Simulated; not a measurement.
# Rb2O6Ta2, a composed functional: a self-consistent calculation at fixed positions

Program: an electronic-structure code (development build), plane waves with its own PAW datasets. The cell is disordered. It was generated, and needn't be a real material.

## Input

Lengths are in Å, energies in eV and positions fractional. Keys for the starting density, mixing and convergence are left out.

```yaml
crystal:
  lattice:
    - [5.032599, -0.439243, 0.238105]
    - [0.750917, 5.656232, 0.874519]
    - [0.29834, -1.325677, 4.941923]
  atoms:
    - { symbol: Rb, position: [0.702559, 0.912549, 0.306302] }
    - { symbol: Rb, position: [0.366343, 0.604548, 0.745542] }
    - { symbol: O, position: [0.835384, 0.165847, 0.726097] }
    - { symbol: O, position: [0.026981, 0.93078, 0.905021] }
    - { symbol: O, position: [0.190951, 0.768695, 0.215415] }
    - { symbol: O, position: [0.891534, 0.481957, 0.883016] }
    - { symbol: O, position: [0.109037, 0.889822, 0.526275] }
    - { symbol: O, position: [0.803661, 0.786961, 0.784305] }
    - { symbol: Ta, position: [0.302832, 0.177469, 0.033954] }
    - { symbol: Ta, position: [0.907997, 0.414028, 0.416738] }
kpoints:
  mp_grid: { grid: [4, 3, 4], shift: [0.0, 0.5, 0.0] }
magnetization:
  spin_polarized: false
scf:
  occupations: { method: fermi_dirac }
  lower_state_search: "off"
hamiltonian:
  pseudopotentials: { kind: paw }
  xc:
    exchange: { pbe: { weight: 1.0, kappa: 1.005, mu: 0.1152 } }
    correlation: pbesol
basis:
  ecutwfc: 420
```

## Result

- Free energy: -29355.0865 eV per cell, -2935.5086 eV per atom (its zero depends on the PAW datasets)
- Energy extrapolated to zero smearing: -29354.9379 eV per cell
- Valence electrons: 80
- k-points at the start of the run: 26
- Spin: not polarised

Electrons near each atom are the smooth valence density's integral over a sphere (radii in Å: Rb 1.40, O 0.95, Ta 1.40). The spheres may overlap, only waves up to 11 Å⁻¹ are summed, and the values aren't ionic charges.

| Atom | Electrons |
|---|---|
| Rb 1 | 7.68 |
| Rb 2 | 7.67 |
| O 3 | 5.40 |
| O 4 | 5.56 |
| O 5 | 5.45 |
| O 6 | 5.38 |
| O 7 | 5.44 |
| O 8 | 5.46 |
| Ta 9 | 10.82 |
| Ta 10 | 10.84 |

Long-wave Fourier components of the smooth valence density, as the integral over the cell of the density times exp(-iG·r), in electrons:

| h k l | d, Å | Re | Im |
|---|---|---|---|
| 0 1 0 | 5.732 | 4.54 | 4.50 |
| 0 0 1 | 5.055 | 3.19 | 6.06 |
| 1 0 0 | 5.007 | 18.8 | 1.20 |
| 0 1 -1 | 4.011 | 6.05 | -0.51 |
| 1 1 0 | 3.898 | 1.37 | -2.29 |
| 1 0 1 | 3.818 | -9.37 | -5.71 |
| 1 -1 0 | 3.655 | -1.63 | -4.05 |
| 0 1 1 | 3.604 | 2.71 | -6.07 |
| 1 0 -1 | 3.344 | 1.78 | -11.0 |
| 1 -1 1 | 3.225 | 7.05 | 0.33 |
| 1 1 1 | 3.132 | -7.63 | 10.6 |
| 1 1 -1 | 3.044 | -5.55 | -5.05 |
| 0 2 0 | 2.866 | -0.65 | 7.78 |
| 1 -1 -1 | 2.755 | 11.0 | -12.1 |

This state isn't known to be the ground state.
